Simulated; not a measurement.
# Tm4Si4Mn4, a composed functional: a self-consistent calculation at fixed positions

Program: an electronic-structure code (development build), plane waves with its own PAW datasets. The cell is a known structure type with other elements put in, at an estimated volume. It was generated, and needn't be a real material.

## Input

Lengths are in Å, energies in eV and positions fractional. Keys for the starting density, mixing and convergence are left out.

```yaml
crystal:
  lattice:
    - [6.750554, 0.0, 0.0]
    - [0.0, 3.921656, 0.0]
    - [0.0, 0.0, 7.759178]
  atoms:
    - { symbol: Tm, position: [0.02488, 0.25, 0.67835] }
    - { symbol: Tm, position: [0.47512, 0.75, 0.17835] }
    - { symbol: Tm, position: [0.52488, 0.25, 0.82165] }
    - { symbol: Tm, position: [0.97512, 0.75, 0.32165] }
    - { symbol: Si, position: [0.2742, 0.25, 0.3765] }
    - { symbol: Si, position: [0.2258, 0.75, 0.8765] }
    - { symbol: Si, position: [0.7742, 0.25, 0.1235] }
    - { symbol: Si, position: [0.7258, 0.75, 0.6235] }
    - { symbol: Mn, position: [0.1378, 0.25, 0.0572] }
    - { symbol: Mn, position: [0.3622, 0.75, 0.5572] }
    - { symbol: Mn, position: [0.6378, 0.25, 0.4428] }
    - { symbol: Mn, position: [0.8622, 0.75, 0.9428] }
kpoints:
  mp_grid: { grid: [3, 5, 3], shift: [0.0, 0.5, 0.0] }
magnetization:
  spin_polarized: false
scf:
  occupations: { method: fermi_dirac }
  lower_state_search: "off"
hamiltonian:
  pseudopotentials: { kind: paw }
  xc: { exchange: { rpbe: 0.46, rpw86: 0.54 }, correlation: lyp }
basis:
  ecutwfc: 420
```

## Result

- Free energy: -70011.7951 eV per cell, -5834.3163 eV per atom (its zero depends on the PAW datasets)
- Energy extrapolated to zero smearing: -70010.9083 eV per cell
- Valence electrons: 168
- k-points at the start of the run: 12
- Spin: not polarised

Electrons near each atom are the smooth valence density's integral over a sphere (radii in Å: Tm 1.40, Si 1.40, Mn 1.40). The spheres may overlap, only waves up to 11 Å⁻¹ are summed, and the values aren't ionic charges.

| Atom | Electrons |
|---|---|
| Tm 1 | 21.05 |
| Tm 2 | 21.05 |
| Tm 3 | 21.05 |
| Tm 4 | 21.05 |
| Si 5 | 3.62 |
| Si 6 | 3.62 |
| Si 7 | 3.62 |
| Si 8 | 3.62 |
| Mn 9 | 14.62 |
| Mn 10 | 14.62 |
| Mn 11 | 14.62 |
| Mn 12 | 14.62 |

Long-wave Fourier components of the smooth valence density, as its integral over the cell times exp(-iG·r), in electrons:

| h k l | d, Å | Re | Im |
|---|---|---|---|
| 1 0 1 | 5.093 | -0.98 | 0.00 |
| 1 0 -1 | 5.093 | -0.98 | 0.00 |
| 0 0 2 | 3.880 | -8.41 | 0.00 |
| 0 1 1 | 3.500 | 41.0 | 0.00 |
| 0 1 -1 | 3.500 | -41.0 | 0.00 |
| 2 0 0 | 3.375 | 50.9 | 0.00 |
| 1 0 2 | 3.364 | -24.5 | 0.00 |
| 1 0 -2 | 3.364 | 24.5 | 0.00 |
| 1 1 1 | 3.107 | -22.6 | 0.00 |
| 1 1 -1 | 3.107 | -22.6 | 0.00 |
| 1 -1 1 | 3.107 | 22.6 | 0.00 |
| 1 -1 -1 | 3.107 | 22.6 | 0.00 |
| 2 0 1 | 3.095 | 4.14 | 0.00 |
| 2 0 -1 | 3.095 | -4.14 | 0.00 |

This state isn't known to be the ground state.
